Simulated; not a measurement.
# Cu2Al2S4, r2SCAN +U: a self-consistent calculation at fixed positions

Program: an electronic-structure code (development build), plane waves with its own PAW datasets. The cell is strained, with displaced atoms. It was generated, and needn't be a real material.

## Input

Lengths are in Å, energies in eV and positions fractional. Keys for the starting density, mixing and convergence are left out.

```yaml
crystal:
  lattice:
    - [-0.079239, 5.31207, 0.048652]
    - [5.370371, -0.079239, -0.036489]
    - [2.681291, 2.568782, -5.219092]
  atoms:
    - { symbol: Cu, position: [0.970245, 0.021365, 0.027112] }
    - { symbol: Cu, position: [0.759246, 0.217261, 0.533245] }
    - { symbol: Al, position: [0.526171, 0.477503, 0.034642] }
    - { symbol: Al, position: [0.230249, 0.744671, 0.539331] }
    - { symbol: S, position: [0.356763, 0.408977, 0.757531] }
    - { symbol: S, position: [0.641651, 0.167191, 0.238116] }
    - { symbol: S, position: [0.863054, 0.850346, 0.745326] }
    - { symbol: S, position: [0.183769, 0.607785, 0.257829] }
kpoints:
  mp_grid: { grid: [4, 4, 4], shift: [0.0, 0.5, 0.0] }
magnetization:
  spin_polarized: true
scf:
  occupations: { method: fermi_dirac }
hamiltonian:
  pseudopotentials: { kind: paw }
  xc: r2scan
  hubbard:
    projectors: all-electron-ortho-atomic
    sites: [{ species: Cu, l: d, u_eff: 1.09 }]
basis:
  ecutwfc: 500
```

## Result

- Free energy: -17972.0284 eV per cell, -2246.5036 eV per atom (its zero depends on the PAW datasets)
- Energy extrapolated to zero smearing: -17972.0284 eV per cell
- Valence electrons: 68
- k-points at the start of the run: 32
- Spin: collinear, with every site's spin moment under 0.01 μB

Electrons near each atom are the smooth valence density's integral over a sphere (radii in Å: Cu 1.40, Al 1.40, S 1.32). The spheres may overlap, only waves up to 11 Å⁻¹ are summed, and the values aren't ionic charges.

| Atom | Electrons |
|---|---|
| Cu 1 | 18.58 |
| Cu 2 | 18.71 |
| Al 3 | 3.05 |
| Al 4 | 2.62 |
| S 5 | 5.57 |
| S 6 | 5.77 |
| S 7 | 5.75 |
| S 8 | 5.53 |

Long-wave Fourier components of the smooth valence density, as the integral over the cell of the density times exp(-iG·r), in electrons:

| h k l | d, Å | Re | Im |
|---|---|---|---|
| 0 0 1 | 5.224 | 0.37 | 0.69 |
| 0 1 1 | 4.801 | 12.3 | 10.1 |
| 1 0 0 | 4.768 | 15.5 | 18.1 |
| 0 1 0 | 4.749 | 16.3 | -17.5 |
| 1 0 1 | 4.699 | 10.3 | -12.7 |
| 1 -1 0 | 3.832 | -0.02 | 10.9 |
| 1 1 1 | 3.721 | -0.23 | -3.62 |
| 1 -1 -1 | 3.123 | 28.7 | -4.67 |
| 1 -1 1 | 3.057 | 28.5 | 5.62 |
| 1 1 0 | 3.035 | 31.5 | 13.6 |
| 1 1 2 | 3.026 | 27.8 | -18.9 |
| 0 1 2 | 2.940 | 10.8 | -21.1 |
| 1 0 -1 | 2.937 | 15.1 | -9.52 |
| 0 1 -1 | 2.904 | 9.81 | 12.7 |

This state isn't known to be the ground state.
